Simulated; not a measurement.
# S4Mn2Ag2, PBE: a self-consistent calculation at fixed positions

Program: an electronic-structure code (development build), plane waves with its own PAW datasets. The cell is a known structure type with other elements put in, at an estimated volume. It was generated, and needn't be a real material.

## Input

Lengths are in Å, energies in eV and positions fractional. Keys for the starting density, mixing and convergence are left out.

```yaml
crystal:
  lattice:
    - [3.96342873, 3.95503928, 0.0]
    - [3.96342873, -3.95503928, 0.0]
    - [3.81572953, 0.0, -4.81080635]
  atoms:
    - { symbol: S, position: [0.998, 0.68, 0.773] }
    - { symbol: S, position: [0.68, 0.998, 0.273] }
    - { symbol: Mn, position: [0.6173, 0.3747, 0.989] }
    - { symbol: Mn, position: [0.3747, 0.6173, 0.489] }
    - { symbol: S, position: [0.511, 0.275, 0.713] }
    - { symbol: S, position: [0.275, 0.511, 0.213] }
    - { symbol: Ag, position: [0.0947, 0.9053, 0.0] }
    - { symbol: Ag, position: [0.9053, 0.0947, 0.5] }
kpoints:
  mp_grid: { grid: [4, 4, 4], shift: [0.5, 0.5, 0.0] }
magnetization:
  spin_polarized: true
  magnetic_field: -344.32
scf:
  occupations: { method: gaussian, width: 0.0125 }
hamiltonian:
  pseudopotentials: { kind: paw }
  xc: pbe
basis:
  ecutwfc: 420
```

## Result

- Free energy: -26589.1714 eV per cell, -3323.6464 eV per atom (its zero depends on the PAW datasets)
- Energy extrapolated to zero smearing: -26589.1713 eV per cell
- Valence electrons: 92
- k-points at the start of the run: 22
- Spin: collinear
- Total spin moment of the cell: about -8.0 μB

Electrons near each atom are the smooth valence density's integral over a sphere (radii in Å: S 1.32, Mn 1.40, Ag 1.40). The spheres may overlap, only waves up to 11 Å⁻¹ are summed, and the values aren't ionic charges. The spin moments are the program's own, from other spheres that don't overlap.

| Atom | Electrons | Spin moment, μB |
|---|---|---|
| S 1 | 5.62 | -0.02 |
| S 2 | 5.62 | -0.02 |
| Mn 3 | 14.78 | -3.24 |
| Mn 4 | 14.78 | -3.24 |
| S 5 | 5.55 | -0.03 |
| S 6 | 5.55 | -0.03 |
| Ag 7 | 18.18 | -0.03 |
| Ag 8 | 18.18 | -0.03 |

Long-wave Fourier components of the smooth valence density, as its integral over the cell times exp(-iG·r), in electrons:

| h k l | d, Å | Re | Im |
|---|---|---|---|
| 1 0 0 | 4.885 | 5.57 | -0.47 |
| 0 1 0 | 4.885 | 5.57 | -0.47 |
| 0 1 1 | 4.794 | 0.53 | -0.50 |
| 1 0 1 | 4.794 | -0.53 | 0.50 |
| 1 -1 0 | 3.955 | 9.67 | 0.00 |
| 1 1 0 | 3.105 | 45.6 | 11.5 |
| 1 -1 1 | 3.055 | 11.6 | -43.9 |
| 1 -1 -1 | 3.055 | -11.6 | -43.9 |
| 1 1 2 | 3.013 | 47.8 | -6.53 |
| 0 1 -1 | 2.809 | -1.85 | 2.06 |
| 1 0 -1 | 2.809 | 1.85 | -2.06 |
| 0 2 1 | 2.799 | -1.03 | 33.3 |
| 2 0 1 | 2.799 | 1.03 | -33.3 |
| 0 1 2 | 2.757 | 5.22 | -0.90 |

This state isn't known to be the ground state.
